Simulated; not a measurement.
# YRbSe2, a composed functional: a self-consistent calculation at fixed positions

Program: an electronic-structure code (development build), plane waves with its own PAW datasets. The cell is a known structure type with other elements put in, then strained and with its atoms displaced. It was generated, and needn't be a real material.

## Input

Lengths are in Å, energies in eV and positions fractional. Keys for the starting density, mixing and convergence are left out.

```yaml
crystal:
  lattice:
    - [4.293748, -0.09305, -0.04578]
    - [-2.227458, 3.786857, 0.048897]
    - [-2.259864, 1.3498, 8.006599]
  atoms:
    - { symbol: "Y", position: [0.495814, 0.521482, 0.503245] }
    - { symbol: Rb, position: [0.01464, 0.006273, 0.972676] }
    - { symbol: Se, position: [0.261537, 0.798018, 0.666844] }
    - { symbol: Se, position: [0.715606, 0.208576, 0.313492] }
kpoints:
  mp_grid: { grid: [5, 5, 3], shift: [0.5, 0.5, 0.5] }
magnetization:
  spin_polarized: false
scf:
  occupations: { method: fermi_dirac }
  lower_state_search: "off"
hamiltonian:
  pseudopotentials: { kind: paw }
  xc: { exchange: pbe, correlation: pbe }
basis:
  ecutwfc: 420
```

## Result

- Free energy: -18060.8429 eV per cell, -4515.2107 eV per atom (its zero depends on the PAW datasets)
- Energy extrapolated to zero smearing: -18060.8429 eV per cell
- Valence electrons: 52
- k-points at the start of the run: 38
- Spin: not polarised

Electrons near each atom are the smooth valence density's integral over a sphere (radii in Å: Y 1.40, Rb 1.40, Se 1.40). The spheres may overlap, only waves up to 11 Å⁻¹ are summed, and the values aren't ionic charges.

| Atom | Electrons |
|---|---|
| Y 1 | 8.81 |
| Rb 2 | 7.45 |
| Se 3 | 15.17 |
| Se 4 | 15.08 |

Long-wave Fourier components of the smooth valence density, as its integral over the cell times exp(-iG·r), in electrons:

| h k l | d, Å | Re | Im |
|---|---|---|---|
| 0 0 1 | 7.973 | -15.3 | 0.64 |
| 0 0 2 | 3.987 | -3.42 | -0.31 |
| 1 -1 -1 | 3.760 | 6.77 | -2.10 |
| 0 1 0 | 3.685 | 5.78 | 0.53 |
| 1 0 0 | 3.606 | -4.63 | -0.90 |
| 1 -1 0 | 3.588 | -12.8 | -1.47 |
| 0 1 1 | 3.581 | -12.8 | -1.28 |
| 1 0 -1 | 3.505 | -8.88 | -1.22 |
| 1 -1 -2 | 3.240 | 26.1 | -1.15 |
| 0 1 -1 | 3.151 | 26.4 | -2.93 |
| 1 0 1 | 3.102 | 30.9 | 3.20 |
| 0 1 2 | 2.964 | 11.7 | 3.47 |
| 1 -1 1 | 2.936 | 11.0 | 1.59 |
| 1 0 -2 | 2.920 | 17.3 | -3.00 |

This state isn't known to be the ground state.
